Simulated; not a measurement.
# Cu2Cr4Te8, a composed functional: a self-consistent calculation at fixed positions

Program: an electronic-structure code (development build), plane waves with its own PAW datasets. The cell is a known structure type with other elements put in, at an estimated volume. It was generated, and needn't be a real material.

## Input

Lengths are in Å, energies in eV and positions fractional. Keys for the starting density, mixing and convergence are left out.

```yaml
crystal:
  lattice:
    - [0.0, 5.560783, 5.560783]
    - [5.560783, 0.0, 5.560783]
    - [5.560783, 5.560783, 0.0]
  atoms:
    - { symbol: Cu, position: [0.125, 0.125, 0.125] }
    - { symbol: Cu, position: [0.875, 0.875, 0.875] }
    - { symbol: Cr, position: [0.5, 0.5, 0.5] }
    - { symbol: Cr, position: [0.0, 0.5, 0.5] }
    - { symbol: Cr, position: [0.5, 0.5, 0.0] }
    - { symbol: Cr, position: [0.5, 0.0, 0.5] }
    - { symbol: Te, position: [0.25739, 0.25739, 0.25739] }
    - { symbol: Te, position: [0.27217, 0.74261, 0.74261] }
    - { symbol: Te, position: [0.25739, 0.25739, 0.72783] }
    - { symbol: Te, position: [0.74261, 0.27217, 0.74261] }
    - { symbol: Te, position: [0.72783, 0.25739, 0.25739] }
    - { symbol: Te, position: [0.74261, 0.74261, 0.74261] }
    - { symbol: Te, position: [0.25739, 0.72783, 0.25739] }
    - { symbol: Te, position: [0.74261, 0.74261, 0.27217] }
kpoints:
  mp_grid: { grid: [3, 3, 3], shift: [0.0, 0.0, 0.0] }
magnetization:
  spin_polarized: false
scf:
  occupations: { method: fermi_dirac }
  lower_state_search: "off"
hamiltonian:
  pseudopotentials: { kind: paw }
  xc: { exchange: r2scan, correlation: pbe }
basis:
  ecutwfc: 500
```

## Result

- Free energy: -82743.5362 eV per cell, -5910.2526 eV per atom (its zero depends on the PAW datasets)
- Energy extrapolated to zero smearing: -82743.1851 eV per cell
- Valence electrons: 222
- k-points at the start of the run: 4
- Spin: not polarised

Electrons near each atom are the smooth valence density's integral over a sphere (radii in Å: Cu 1.40, Cr 1.40, Te 1.40). The spheres may overlap, only waves up to 11 Å⁻¹ are summed, and the values aren't ionic charges.

| Atom | Electrons |
|---|---|
| Cu 1 | 18.63 |
| Cu 2 | 18.63 |
| Cr 3 | 13.23 |
| Cr 4 | 13.23 |
| Cr 5 | 13.23 |
| Cr 6 | 13.23 |
| Te 7 | 14.20 |
| Te 8 | 14.20 |
| Te 9 | 14.20 |
| Te 10 | 14.20 |
| Te 11 | 14.20 |
| Te 12 | 14.20 |
| Te 13 | 14.20 |
| Te 14 | 14.20 |

Long-wave Fourier components of the smooth valence density, as its integral over the cell times exp(-iG·r), in electrons:

| h k l | d, Å | Re | Im |
|---|---|---|---|
| 0 1 0 | 6.421 | -7.85 | 0.00 |
| 1 0 0 | 6.421 | -7.85 | 0.00 |
| 1 1 1 | 6.421 | 7.85 | 0.00 |
| 0 0 1 | 6.421 | -7.85 | 0.00 |
| 1 1 2 | 3.932 | -32.9 | 0.00 |
| 1 2 1 | 3.932 | -32.9 | 0.00 |
| 1 -1 0 | 3.932 | 32.9 | 0.00 |
| 2 1 1 | 3.932 | -32.9 | 0.00 |
| 0 1 -1 | 3.932 | 32.9 | 0.00 |
| 1 0 -1 | 3.932 | 32.9 | 0.00 |
| 0 2 1 | 3.353 | -39.7 | 0.00 |
| 2 0 1 | 3.353 | -39.7 | 0.00 |
| 1 2 2 | 3.353 | -39.7 | 0.00 |
| 2 1 2 | 3.353 | -39.7 | 0.00 |

This state isn't known to be the ground state.
